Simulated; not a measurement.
# B3LiCa4N6, r2SCAN: a self-consistent calculation at fixed positions

Program: an electronic-structure code (development build), plane waves with its own PAW datasets. The cell is disordered. It was generated, and needn't be a real material.

## Input

Lengths are in Å, energies in eV and positions fractional. Keys for the starting density, mixing and convergence are left out.

```yaml
crystal:
  lattice:
    - [5.832755, -0.521659, 0.675232]
    - [-0.18399, 5.944714, 0.365321]
    - [0.214389, 0.216083, 5.306296]
  atoms:
    - { symbol: B, position: [0.866097, 0.111163, 0.403826] }
    - { symbol: B, position: [0.580892, 0.903777, 0.468272] }
    - { symbol: B, position: [0.680184, 0.558553, 0.573681] }
    - { symbol: Li, position: [0.209246, 0.001352, 0.245742] }
    - { symbol: Ca, position: [0.032015, 0.93041, 0.769815] }
    - { symbol: Ca, position: [0.202993, 0.439817, 0.607925] }
    - { symbol: Ca, position: [0.471983, 0.742316, 0.933046] }
    - { symbol: Ca, position: [0.953075, 0.491375, 0.143088] }
    - { symbol: "N", position: [0.593332, 0.258855, 0.108297] }
    - { symbol: "N", position: [0.787783, 0.285434, 0.667729] }
    - { symbol: "N", position: [0.881572, 0.803986, 0.39317] }
    - { symbol: "N", position: [0.511212, 0.153871, 0.828997] }
    - { symbol: "N", position: [0.327787, 0.317596, 0.011138] }
    - { symbol: "N", position: [0.546052, 0.488751, 0.290039] }
kpoints:
  mp_grid: { grid: [3, 3, 4], shift: [0.0, 0.5, 0.5] }
magnetization:
  spin_polarized: false
scf:
  occupations: { method: fermi_dirac }
  lower_state_search: "off"
hamiltonian:
  pseudopotentials: { kind: paw }
  xc: r2scan
basis:
  ecutwfc: 500
```

## Result

- Free energy: -10257.2351 eV per cell, -732.6596 eV per atom (its zero depends on the PAW datasets)
- Energy extrapolated to zero smearing: -10257.1336 eV per cell
- Valence electrons: 82
- k-points at the start of the run: 18
- Spin: not polarised

Electrons near each atom are the smooth valence density's integral over a sphere (radii in Å: B 1.15, Li 1.40, Ca 1.40, N 1.02). The spheres may overlap, only waves up to 11 Å⁻¹ are summed, and the values aren't ionic charges.

| Atom | Electrons |
|---|---|
| B 1 | 2.73 |
| B 2 | 2.40 |
| B 3 | 2.67 |
| Li 4 | 3.05 |
| Ca 5 | 8.58 |
| Ca 6 | 8.62 |
| Ca 7 | 8.73 |
| Ca 8 | 8.71 |
| N 9 | 4.56 |
| N 10 | 4.67 |
| N 11 | 4.77 |
| N 12 | 4.61 |
| N 13 | 4.68 |
| N 14 | 4.72 |

Long-wave Fourier components of the smooth valence density, as the integral over the cell of the density times exp(-iG·r), in electrons:

| h k l | d, Å | Re | Im |
|---|---|---|---|
| 0 1 0 | 5.879 | -8.42 | -3.87 |
| 1 0 0 | 5.779 | -1.10 | 1.69 |
| 0 0 1 | 5.217 | 3.92 | 4.07 |
| 1 -1 0 | 4.416 | 2.62 | -1.57 |
| 1 0 1 | 4.232 | -3.46 | -4.69 |
| 0 1 1 | 4.156 | -0.27 | 6.47 |
| 1 1 0 | 3.878 | 2.10 | 4.54 |
| 0 1 -1 | 3.689 | -0.64 | -8.83 |
| 1 0 -1 | 3.591 | -14.7 | -4.20 |
| 1 1 1 | 3.439 | -4.13 | 0.79 |
| 1 -1 1 | 3.431 | -11.3 | -4.68 |
| 1 -1 -1 | 3.313 | 0.99 | -4.30 |
| 0 2 0 | 2.939 | 2.11 | 10.5 |
| 2 0 0 | 2.889 | 11.4 | 0.61 |

This state isn't known to be the ground state.
